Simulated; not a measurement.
# Br10Na4Ag2, a composed functional: a self-consistent calculation at fixed positions

Program: an electronic-structure code (development build), plane waves with its own PAW datasets. The cell is a known structure type with other elements put in, at an estimated volume. It was generated, and needn't be a real material.

## Input

Lengths are in Å, energies in eV and positions fractional. Keys for the starting density, mixing and convergence are left out.

```yaml
crystal:
  lattice:
    - [0.0, 6.797704, 0.0]
    - [8.046311, -3.398852, 0.0]
    - [0.798, 0.0, -7.651576]
  atoms:
    - { symbol: Br, position: [0.47157, 0.1752, 0.5796] }
    - { symbol: Br, position: [0.29637, 0.8248, 0.9204] }
    - { symbol: Br, position: [0.52843, 0.8248, 0.4204] }
    - { symbol: Br, position: [0.70363, 0.1752, 0.0796] }
    - { symbol: Na, position: [0.33551, 0.20716, 0.93609] }
    - { symbol: Na, position: [0.12835, 0.79284, 0.56391] }
    - { symbol: Na, position: [0.66449, 0.79284, 0.06391] }
    - { symbol: Na, position: [0.87165, 0.20716, 0.43609] }
    - { symbol: Ag, position: [0.5, 0.5, 0.5] }
    - { symbol: Ag, position: [0.0, 0.5, 0.0] }
    - { symbol: Br, position: [0.13548, 0.4411, 0.68109] }
    - { symbol: Br, position: [0.69438, 0.5589, 0.81891] }
    - { symbol: Br, position: [0.86452, 0.5589, 0.31891] }
    - { symbol: Br, position: [0.30562, 0.4411, 0.18109] }
    - { symbol: Br, position: [0.075, 0.0, 0.25] }
    - { symbol: Br, position: [0.925, 0.0, 0.75] }
kpoints:
  mp_grid: { grid: [3, 3, 3], shift: [0.0, 0.5, 0.0] }
magnetization:
  spin_polarized: false
scf:
  occupations: { method: fermi_dirac, width: 0.0422 }
  lower_state_search: "off"
hamiltonian:
  pseudopotentials: { kind: paw }
  xc: { exchange: r2scan, correlation: pbe }
basis:
  ecutwfc: 500
```

## Result

- Free energy: -49100.1465 eV per cell, -3068.7592 eV per atom (its zero depends on the PAW datasets)
- Energy extrapolated to zero smearing: -49100.0867 eV per cell
- Valence electrons: 144
- k-points at the start of the run: 10
- Spin: not polarised

Electrons near each atom are the smooth valence density's integral over a sphere (radii in Å: Br 1.40, Na 1.40, Ag 1.40). The spheres may overlap, only waves up to 11 Å⁻¹ are summed, and the values aren't ionic charges.

| Atom | Electrons |
|---|---|
| Br 1 | 6.03 |
| Br 2 | 6.03 |
| Br 3 | 6.03 |
| Br 4 | 6.03 |
| Na 5 | 8.21 |
| Na 6 | 8.21 |
| Na 7 | 8.21 |
| Na 8 | 8.21 |
| Ag 9 | 17.84 |
| Ag 10 | 17.84 |
| Br 11 | 6.08 |
| Br 12 | 6.08 |
| Br 13 | 6.08 |
| Br 14 | 6.08 |
| Br 15 | 6.03 |
| Br 16 | 6.03 |

Long-wave Fourier components of the smooth valence density, as its integral over the cell times exp(-iG·r), in electrons:

| h k l | d, Å | Re | Im |
|---|---|---|---|
| 0 1 0 | 8.003 | -25.7 | 0.00 |
| 1 0 0 | 6.257 | 2.23 | 0.00 |
| 1 -1 0 | 6.257 | 2.23 | 0.00 |
| 1 0 1 | 4.943 | 25.4 | 0.00 |
| 1 -1 -1 | 4.943 | -25.4 | 0.00 |
| 1 0 -1 | 4.750 | 7.88 | 0.00 |
| 1 -1 1 | 4.750 | -7.88 | 0.00 |
| 0 2 0 | 4.002 | 15.4 | 0.00 |
| 0 0 2 | 3.826 | 38.9 | 0.00 |
| 1 1 1 | 3.813 | -45.3 | 0.00 |
| 1 -2 -1 | 3.813 | 45.3 | 0.00 |
| 0 1 2 | 3.600 | -13.6 | 0.00 |
| 1 1 -1 | 3.559 | -36.1 | 0.00 |
| 1 -2 1 | 3.559 | 36.1 | 0.00 |

This state isn't known to be the ground state.
